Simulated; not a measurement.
# SiF, PBE: a self-consistent calculation at fixed positions

Program: an electronic-structure code (development build), plane waves with its own PAW datasets. The cell is a known structure type with other elements put in, at an estimated volume. It was generated, and needn't be a real material.

## Input

Lengths are in Å, energies in eV and positions fractional. Keys for the starting density, mixing and convergence are left out.

```yaml
crystal:
  lattice:
    - [0.0, 2.206019, 2.206019]
    - [2.206019, 0.0, 2.206019]
    - [2.206019, 2.206019, 0.0]
  atoms:
    - { symbol: Si, position: [0.0, 0.0, 0.0] }
    - { symbol: F, position: [0.25, 0.25, 0.25] }
kpoints:
  mp_grid: { grid: [7, 7, 7], shift: [0.0, 0.0, 0.0] }
magnetization:
  spin_polarized: false
scf:
  occupations: { method: cold, width: 0.0119 }
  lower_state_search: "off"
hamiltonian:
  pseudopotentials: { kind: paw }
  xc: pbe
basis:
  ecutwfc: 420
```

## Result

- Free energy: -1439.3165 eV per cell, -719.6583 eV per atom (its zero depends on the PAW datasets)
- Energy extrapolated to zero smearing: -1439.3165 eV per cell
- Valence electrons: 11
- k-points at the start of the run: 20
- Spin: not polarised

Electrons near each atom are the smooth valence density's integral over a sphere (radii in Å: Si 1.40, F 0.96). The spheres may overlap, only waves up to 11 Å⁻¹ are summed, and the values aren't ionic charges.

| Atom | Electrons |
|---|---|
| Si 1 | 4.03 |
| F 2 | 6.91 |

Long-wave Fourier components of the smooth valence density, as its integral over the cell times exp(-iG·r), in electrons:

| h k l | d, Å | Re | Im |
|---|---|---|---|
| 0 0 1 | 2.547 | 0.59 | -4.75 |
| 0 1 0 | 2.547 | 0.59 | -4.75 |
| 1 0 0 | 2.547 | 0.59 | -4.75 |
| 1 1 1 | 2.547 | 0.59 | 4.75 |
| 0 1 1 | 2.206 | -4.22 | 0.00 |
| 1 0 1 | 2.206 | -4.22 | 0.00 |
| 1 1 0 | 2.206 | -4.22 | 0.00 |
| 1 2 1 | 1.560 | 2.78 | 0.00 |
| 2 1 1 | 1.560 | 2.78 | 0.00 |
| 0 1 -1 | 1.560 | 2.78 | 0.00 |
| 1 0 -1 | 1.560 | 2.78 | 0.00 |
| 1 1 2 | 1.560 | 2.78 | 0.00 |
| 1 -1 0 | 1.560 | 2.78 | 0.00 |
| 0 1 2 | 1.330 | -0.15 | 2.16 |

This state isn't known to be the ground state.
